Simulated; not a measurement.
# Ho3OV, PBEsol: a self-consistent calculation at fixed positions

Program: an electronic-structure code (development build), plane waves with its own PAW datasets. The cell is a known structure type with other elements put in, at an estimated volume. It was generated, and needn't be a real material.

## Input

Lengths are in Å, energies in eV and positions fractional. Keys for the starting density, mixing and convergence are left out.

```yaml
crystal:
  lattice:
    - [4.75738595, 0.0, 0.0]
    - [0.0, 4.75738595, 0.0]
    - [0.0, 0.0, 4.75738595]
  atoms:
    - { symbol: Ho, position: [0.0, 0.5, 0.5] }
    - { symbol: Ho, position: [0.5, 0.0, 0.5] }
    - { symbol: Ho, position: [0.5, 0.5, 0.0] }
    - { symbol: O, position: [0.5, 0.5, 0.5] }
    - { symbol: V, position: [0.0, 0.0, 0.0] }
kpoints:
  mp_grid: { grid: [4, 4, 4], shift: [0.5, 0.5, 0.5] }
magnetization:
  spin_polarized: false
scf:
  occupations: { method: fermi_dirac, width: 0.03 }
  lower_state_search: "off"
hamiltonian:
  pseudopotentials: { kind: paw }
  xc: pbesol
basis:
  ecutwfc: 420
```

## Result

- Free energy: -37064.2952 eV per cell, -7412.8590 eV per atom (its zero depends on the PAW datasets)
- Energy extrapolated to zero smearing: -37064.1413 eV per cell
- Valence electrons: 82
- k-points at the start of the run: 4
- Spin: not polarised

Electrons near each atom are the smooth valence density's integral over a sphere (radii in Å: Ho 1.40, O 0.95, V 1.40). The spheres may overlap, only waves up to 11 Å⁻¹ are summed, and the values aren't ionic charges.

| Atom | Electrons |
|---|---|
| Ho 1 | 19.06 |
| Ho 2 | 19.06 |
| Ho 3 | 19.06 |
| O 4 | 5.68 |
| V 5 | 11.74 |

Long-wave Fourier components of the smooth valence density, as its integral over the cell times exp(-iG·r), in electrons:

| h k l | d, Å | Re | Im |
|---|---|---|---|
| 0 0 1 | 4.757 | -11.8 | 0.00 |
| 0 1 0 | 4.757 | -11.8 | 0.00 |
| 1 0 0 | 4.757 | -11.8 | 0.00 |
| 0 1 1 | 3.364 | -0.94 | 0.00 |
| 0 1 -1 | 3.364 | -0.94 | 0.00 |
| 1 0 1 | 3.364 | -0.94 | 0.00 |
| 1 0 -1 | 3.364 | -0.94 | 0.00 |
| 1 1 0 | 3.364 | -0.94 | 0.00 |
| 1 -1 0 | 3.364 | -0.94 | 0.00 |
| 1 1 1 | 2.747 | 41.7 | 0.00 |
| 1 1 -1 | 2.747 | 41.7 | 0.00 |
| 1 -1 1 | 2.747 | 41.7 | 0.00 |
| 1 -1 -1 | 2.747 | 41.7 | 0.00 |
| 0 0 2 | 2.379 | 44.5 | 0.00 |

This state isn't known to be the ground state.
